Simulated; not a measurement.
# FeBr2, r2SCAN: a self-consistent calculation at fixed positions

Program: an electronic-structure code (development build), plane waves with its own PAW datasets. The cell is a slab in vacuum. It was generated, and needn't be a real material.

## Input

Lengths are in Å, energies in eV and positions fractional. Keys for the starting density, mixing and convergence are left out.

```yaml
crystal:
  lattice:
    - [6.2694, 0.0, 0.0]
    - [-0.00288, -3.806915, 0.0]
    - [0.0, 0.0, 19.13091869]
  atoms:
    - { symbol: Fe, position: [0.021269, 0.129946, 0.44430694] }
    - { symbol: Br, position: [0.252846, 0.612945, 0.51494763] }
    - { symbol: Br, position: [0.741117, 0.056255, 0.55569306] }
kpoints:
  mp_grid: { grid: [3, 5, 1], shift: [0.0, 0.5, 0.0] }
magnetization:
  spin_polarized: false
scf:
  occupations: { method: fermi_dirac }
  lower_state_search: "off"
hamiltonian:
  pseudopotentials: { kind: paw }
  xc: r2scan
efield:
  axis: 3
  dipole_correction: true
  amplitude: 0.289
basis:
  ecutwfc: 500
```

## Result

- Free energy: -10067.4600 eV per cell, -3355.8200 eV per atom (its zero depends on the PAW datasets)
- Energy extrapolated to zero smearing: -10067.4193 eV per cell
- Valence electrons: 30
- k-points at the start of the run: 8
- Spin: not polarised

Electrons near each atom are the smooth valence density's integral over a sphere (radii in Å: Fe 1.40, Br 1.40). The spheres may overlap, only waves up to 11 Å⁻¹ are summed, and the values aren't ionic charges.

| Atom | Electrons |
|---|---|
| Fe 1 | 14.80 |
| Br 2 | 5.91 |
| Br 3 | 5.89 |

Long-wave Fourier components of the smooth valence density, as the integral over the cell of the density times exp(-iG·r), in electrons:

| h k l | d, Å | Re | Im |
|---|---|---|---|
| 0 0 1 | 19.131 | -28.1 | -2.35 |
| 0 0 2 | 9.566 | 23.0 | 4.42 |
| 0 0 3 | 6.377 | -15.9 | -5.98 |
| 1 0 0 | 6.269 | 13.9 | -1.89 |
| 1 0 1 | 5.958 | -15.0 | -2.82 |
| 1 0 -1 | 5.958 | -10.8 | 6.96 |
| 1 0 2 | 5.244 | 13.9 | 6.43 |
| 1 0 -2 | 5.244 | 6.57 | -11.5 |
| 0 0 4 | 4.783 | 8.04 | 6.84 |
| 1 0 3 | 4.471 | -10.8 | -8.58 |
| 1 0 -3 | 4.471 | -1.95 | 14.6 |
| 0 0 5 | 3.826 | -0.91 | -6.84 |
| 0 1 0 | 3.807 | 9.35 | -7.97 |
| 1 0 4 | 3.803 | 6.36 | 9.24 |

This state isn't known to be the ground state. Spin polarisation was switched off, and a magnetic state may lie much lower.
